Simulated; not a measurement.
# Cd3P6Cl2, LDA: a self-consistent calculation at fixed positions

Program: an electronic-structure code (development build), plane waves with its own PAW datasets. The cell is a crystal's, with a point defect. It was generated, and needn't be a real material.

## Input

Lengths are in Å, energies in eV and positions fractional. Keys for the starting density, mixing and convergence are left out.

```yaml
crystal:
  lattice:
    - [4.063236, 4.455581, 0.088566]
    - [4.153848, -4.535956, -0.05652]
    - [1.429707, -0.134109, -7.626153]
  atoms:
    - { symbol: Cd, position: [0.151569, 0.870189, 0.013362] }
    - { symbol: Cd, position: [0.656585, 0.359608, 0.93741] }
    - { symbol: Cd, position: [0.335645, 0.637205, 0.418408] }
    - { symbol: P, position: [0.138514, 0.095888, 0.686231] }
    - { symbol: P, position: [0.066648, 0.183917, 0.166071] }
    - { symbol: P, position: [0.047164, 0.421296, 0.959328] }
    - { symbol: P, position: [0.463288, 0.052414, 0.472422] }
    - { symbol: P, position: [0.404463, 0.325176, 0.241532] }
    - { symbol: P, position: [0.314135, 0.394862, 0.75994] }
    - { symbol: Cl, position: [0.610625, 0.890971, 0.993815] }
    - { symbol: Cl, position: [0.923514, 0.612036, 0.500149] }
kpoints:
  mp_grid: { grid: [3, 3, 3], shift: [0.5, 0.0, 0.0] }
magnetization:
  spin_polarized: false
scf:
  occupations: { method: fermi_dirac }
  lower_state_search: "off"
hamiltonian:
  pseudopotentials: { kind: paw }
  xc: lda
basis:
  ecutwfc: 420
```

## Result

- Free energy: -30797.4246 eV per cell, -2799.7659 eV per atom (its zero depends on the PAW datasets)
- Energy extrapolated to zero smearing: -30797.3300 eV per cell
- Valence electrons: 104
- k-points at the start of the run: 14
- Spin: not polarised

Electrons near each atom are the smooth valence density's integral over a sphere (radii in Å: Cd 1.40, P 1.39, Cl 1.28). The spheres may overlap, only waves up to 11 Å⁻¹ are summed, and the values aren't ionic charges.

| Atom | Electrons |
|---|---|
| Cd 1 | 18.68 |
| Cd 2 | 18.79 |
| Cd 3 | 18.71 |
| P 4 | 4.25 |
| P 5 | 4.73 |
| P 6 | 4.99 |
| P 7 | 4.18 |
| P 8 | 4.46 |
| P 9 | 4.65 |
| Cl 10 | 6.12 |
| Cl 11 | 6.13 |

Long-wave Fourier components of the smooth valence density, as its integral over the cell times exp(-iG·r), in electrons:

| h k l | d, Å | Re | Im |
|---|---|---|---|
| 0 0 1 | 7.629 | 20.3 | -2.75 |
| 0 1 0 | 6.051 | -10.4 | 5.85 |
| 1 0 0 | 5.969 | -6.63 | -20.4 |
| 0 1 1 | 5.149 | 23.7 | -13.5 |
| 1 0 1 | 4.979 | -4.92 | 14.5 |
| 1 -1 0 | 4.493 | -10.2 | -14.0 |
| 1 0 -1 | 4.465 | 17.1 | 10.5 |
| 0 1 -1 | 4.416 | 2.45 | -11.6 |
| 1 1 0 | 4.041 | 30.7 | -0.31 |
| 1 -1 -1 | 3.927 | -11.7 | -29.8 |
| 1 1 1 | 3.871 | 17.9 | -11.0 |
| 1 -1 1 | 3.819 | 9.02 | -26.8 |
| 0 0 2 | 3.814 | 39.7 | 19.9 |
| 0 1 2 | 3.482 | -2.23 | -1.34 |

This state isn't known to be the ground state.
